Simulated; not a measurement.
# Rb4Cu2B4Be4, r2SCAN: a self-consistent calculation at fixed positions

Program: an electronic-structure code (development build), plane waves with its own PAW datasets. The cell is a known structure type with other elements put in, at an estimated volume. It was generated, and needn't be a real material.

## Input

Lengths are in Å, energies in eV and positions fractional. Keys for the starting density, mixing and convergence are left out.

```yaml
crystal:
  lattice:
    - [0.0, 6.049301, 0.0]
    - [6.787714, -3.024651, 0.0]
    - [0.0, 0.0, -6.064337]
  atoms:
    - { symbol: Rb, position: [0.3672, 0.7344, 0.0] }
    - { symbol: Rb, position: [0.1328, 0.2656, 0.5] }
    - { symbol: Rb, position: [0.6328, 0.2656, 0.0] }
    - { symbol: Rb, position: [0.8672, 0.7344, 0.5] }
    - { symbol: Cu, position: [0.0, 0.0, 0.0] }
    - { symbol: Cu, position: [0.5, 0.0, 0.5] }
    - { symbol: B, position: [0.221, 0.0, 0.779] }
    - { symbol: B, position: [0.279, 0.0, 0.279] }
    - { symbol: B, position: [0.779, 0.0, 0.221] }
    - { symbol: B, position: [0.721, 0.0, 0.721] }
    - { symbol: Be, position: [0.1555, 0.311, 0.0] }
    - { symbol: Be, position: [0.3445, 0.689, 0.5] }
    - { symbol: Be, position: [0.8445, 0.689, 0.0] }
    - { symbol: Be, position: [0.6555, 0.311, 0.5] }
kpoints:
  mp_grid: { grid: [3, 3, 3], shift: [0.0, 0.0, 0.5] }
magnetization:
  spin_polarized: false
scf:
  occupations: { method: fermi_dirac }
  lower_state_search: "off"
hamiltonian:
  pseudopotentials: { kind: paw }
  xc: r2scan
basis:
  ecutwfc: 500
```

## Result

- Free energy: -27349.4628 eV per cell, -1953.5331 eV per atom (its zero depends on the PAW datasets)
- Energy extrapolated to zero smearing: -27349.3264 eV per cell
- Valence electrons: 94
- k-points at the start of the run: 8
- Spin: not polarised

Electrons near each atom are the smooth valence density's integral over a sphere (radii in Å: Rb 1.40, Cu 1.40, B 1.15, Be 1.31). The spheres may overlap, only waves up to 11 Å⁻¹ are summed, and the values aren't ionic charges.

| Atom | Electrons |
|---|---|
| Rb 1 | 7.62 |
| Rb 2 | 7.62 |
| Rb 3 | 7.62 |
| Rb 4 | 7.62 |
| Cu 5 | 19.38 |
| Cu 6 | 19.38 |
| B 7 | 2.48 |
| B 8 | 2.48 |
| B 9 | 2.48 |
| B 10 | 2.48 |
| Be 11 | 1.54 |
| Be 12 | 1.54 |
| Be 13 | 1.54 |
| Be 14 | 1.54 |

Long-wave Fourier components of the smooth valence density, as its integral over the cell times exp(-iG·r), in electrons:

| h k l | d, Å | Re | Im |
|---|---|---|---|
| 0 1 0 | 6.788 | 40.8 | 0.00 |
| 1 0 1 | 4.084 | 19.8 | 0.00 |
| 1 0 -1 | 4.084 | 19.8 | 0.00 |
| 1 -1 1 | 4.084 | 19.8 | 0.00 |
| 1 -1 -1 | 4.084 | 19.8 | 0.00 |
| 0 2 0 | 3.394 | 16.2 | 0.00 |
| 1 1 1 | 3.111 | 41.7 | 0.00 |
| 1 1 -1 | 3.111 | 41.7 | 0.00 |
| 1 -2 1 | 3.111 | 41.7 | 0.00 |
| 1 -2 -1 | 3.111 | 41.7 | 0.00 |
| 0 0 2 | 3.032 | 43.2 | 0.00 |
| 2 -1 0 | 3.025 | 43.2 | 0.00 |
| 0 1 2 | 2.768 | 21.7 | 0.00 |
| 0 1 -2 | 2.768 | 21.7 | 0.00 |

This state isn't known to be the ground state.
